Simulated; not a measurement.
# K2NaAlC6, PBE: a self-consistent calculation at fixed positions

Program: an electronic-structure code (development build), plane waves with its own PAW datasets. The cell is a known structure type with other elements put in, then strained and with its atoms displaced. It was generated, and needn't be a real material.

## Input

Lengths are in Å, energies in eV and positions fractional. Keys for the starting density, mixing and convergence are left out.

```yaml
crystal:
  lattice:
    - [0.01284, 3.810835, 3.998533]
    - [3.905035, -0.089768, 4.101141]
    - [3.837188, 3.845596, -0.021921]
  atoms:
    - { symbol: K, position: [0.231052, 0.272239, 0.261206] }
    - { symbol: K, position: [0.755354, 0.749853, 0.722088] }
    - { symbol: Na, position: [0.496758, 0.498572, 0.512117] }
    - { symbol: Al, position: [0.005546, 0.990429, 0.001454] }
    - { symbol: C, position: [0.764294, 0.201608, 0.257249] }
    - { symbol: C, position: [0.215245, 0.76847, 0.246802] }
    - { symbol: C, position: [0.225337, 0.764392, 0.797334] }
    - { symbol: C, position: [0.771214, 0.230161, 0.766593] }
    - { symbol: C, position: [0.246412, 0.212475, 0.776903] }
    - { symbol: C, position: [0.771484, 0.808889, 0.2042] }
kpoints:
  mp_grid: { grid: [4, 4, 4], shift: [0.5, 0.0, 0.0] }
magnetization:
  spin_polarized: false
scf:
  occupations: { method: fermi_dirac }
  lower_state_search: "off"
hamiltonian:
  pseudopotentials: { kind: paw }
  xc: pbe
basis:
  ecutwfc: 420
```

## Result

- Free energy: -6574.7281 eV per cell, -657.4728 eV per atom (its zero depends on the PAW datasets)
- Energy extrapolated to zero smearing: -6574.6209 eV per cell
- Valence electrons: 54
- k-points at the start of the run: 32
- Spin: not polarised

Electrons near each atom are the smooth valence density's integral over a sphere (radii in Å: K 1.40, Na 1.40, Al 1.40, C 1.06). The spheres may overlap, only waves up to 11 Å⁻¹ are summed, and the values aren't ionic charges.

| Atom | Electrons |
|---|---|
| K 1 | 8.05 |
| K 2 | 8.07 |
| Na 3 | 9.31 |
| Al 4 | 5.62 |
| C 5 | 3.39 |
| C 6 | 3.43 |
| C 7 | 3.50 |
| C 8 | 3.39 |
| C 9 | 3.34 |
| C 10 | 3.47 |

Long-wave Fourier components of the smooth valence density, as its integral over the cell times exp(-iG·r), in electrons:

| h k l | d, Å | Re | Im |
|---|---|---|---|
| 0 1 0 | 4.637 | -3.24 | 0.12 |
| 0 0 1 | 4.531 | -5.24 | 0.45 |
| 1 1 1 | 4.498 | -1.69 | 0.35 |
| 1 0 0 | 4.482 | -2.84 | -0.16 |
| 1 1 0 | 4.059 | 2.40 | 2.38 |
| 1 0 1 | 3.871 | 2.06 | -2.42 |
| 0 1 1 | 3.864 | 2.45 | -0.13 |
| 0 1 -1 | 2.846 | 12.9 | 0.93 |
| 1 2 1 | 2.827 | 13.0 | -0.33 |
| 1 0 -1 | 2.771 | 12.4 | 0.52 |
| 2 1 1 | 2.759 | 12.5 | 0.76 |
| 1 -1 0 | 2.754 | 12.2 | 1.22 |
| 1 1 2 | 2.716 | 12.0 | 0.84 |
| 1 2 0 | 2.464 | -6.37 | 0.37 |

This state isn't known to be the ground state.
